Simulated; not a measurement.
# Sn2La2Ag2, PBE: a self-consistent calculation at fixed positions

Program: an electronic-structure code (development build), plane waves with its own PAW datasets. The cell is a known structure type with other elements put in, at an estimated volume. It was generated, and needn't be a real material.

## Input

Lengths are in Å, energies in eV and positions fractional. Keys for the starting density, mixing and convergence are left out.

```yaml
crystal:
  lattice:
    - [4.848092, 0.0, 0.0]
    - [-2.424046, 4.198573, 0.0]
    - [0.0, 0.0, 7.564488]
  atoms:
    - { symbol: Sn, position: [0.3333, 0.6667, 0.279] }
    - { symbol: Sn, position: [0.6666, 0.3333, 0.779] }
    - { symbol: La, position: [0.0, 0.0, 0.0] }
    - { symbol: La, position: [0.0, 0.0, 0.5] }
    - { symbol: Ag, position: [0.3333, 0.6667, 0.685] }
    - { symbol: Ag, position: [0.6666, 0.3333, 0.185] }
kpoints:
  mp_grid: { grid: [4, 4, 3], shift: [0.0, 0.0, 0.5] }
magnetization:
  spin_polarized: false
scf:
  occupations: { method: gaussian, width: 0.1281 }
  lower_state_search: "off"
hamiltonian:
  pseudopotentials: { kind: paw }
  xc: pbe
basis:
  ecutwfc: 420
```

## Result

- Free energy: -39733.5138 eV per cell, -6622.2523 eV per atom (its zero depends on the PAW datasets)
- Energy extrapolated to zero smearing: -39733.5046 eV per cell
- Valence electrons: 88
- k-points at the start of the run: 17
- Spin: not polarised

Electrons near each atom are the smooth valence density's integral over a sphere (radii in Å: Sn 1.40, La 1.40, Ag 1.40). The spheres may overlap, only waves up to 11 Å⁻¹ are summed, and the values aren't ionic charges.

| Atom | Electrons |
|---|---|
| Sn 1 | 12.36 |
| Sn 2 | 12.36 |
| La 3 | 8.22 |
| La 4 | 8.22 |
| Ag 5 | 18.14 |
| Ag 6 | 18.14 |

Long-wave Fourier components of the smooth valence density, as its integral over the cell times exp(-iG·r), in electrons:

| h k l | d, Å | Re | Im |
|---|---|---|---|
| 0 1 0 | 4.199 | -13.1 | 0.00 |
| 1 0 0 | 4.199 | -13.2 | -0.01 |
| 1 -1 0 | 4.199 | -13.2 | -0.01 |
| 0 0 2 | 3.782 | -27.0 | -14.3 |
| 0 1 1 | 3.671 | -6.49 | -12.9 |
| 0 1 -1 | 3.671 | 6.49 | -12.9 |
| 1 0 1 | 3.671 | 6.48 | 12.9 |
| 1 0 -1 | 3.671 | -6.49 | 12.9 |
| 1 -1 1 | 3.671 | -6.48 | -12.9 |
| 1 -1 -1 | 3.671 | 6.49 | -12.9 |
| 0 1 2 | 2.810 | 22.4 | 5.97 |
| 0 1 -2 | 2.810 | 22.4 | -5.97 |
| 1 0 2 | 2.810 | 22.4 | 5.98 |
| 1 0 -2 | 2.810 | 22.4 | -5.97 |

This state isn't known to be the ground state.
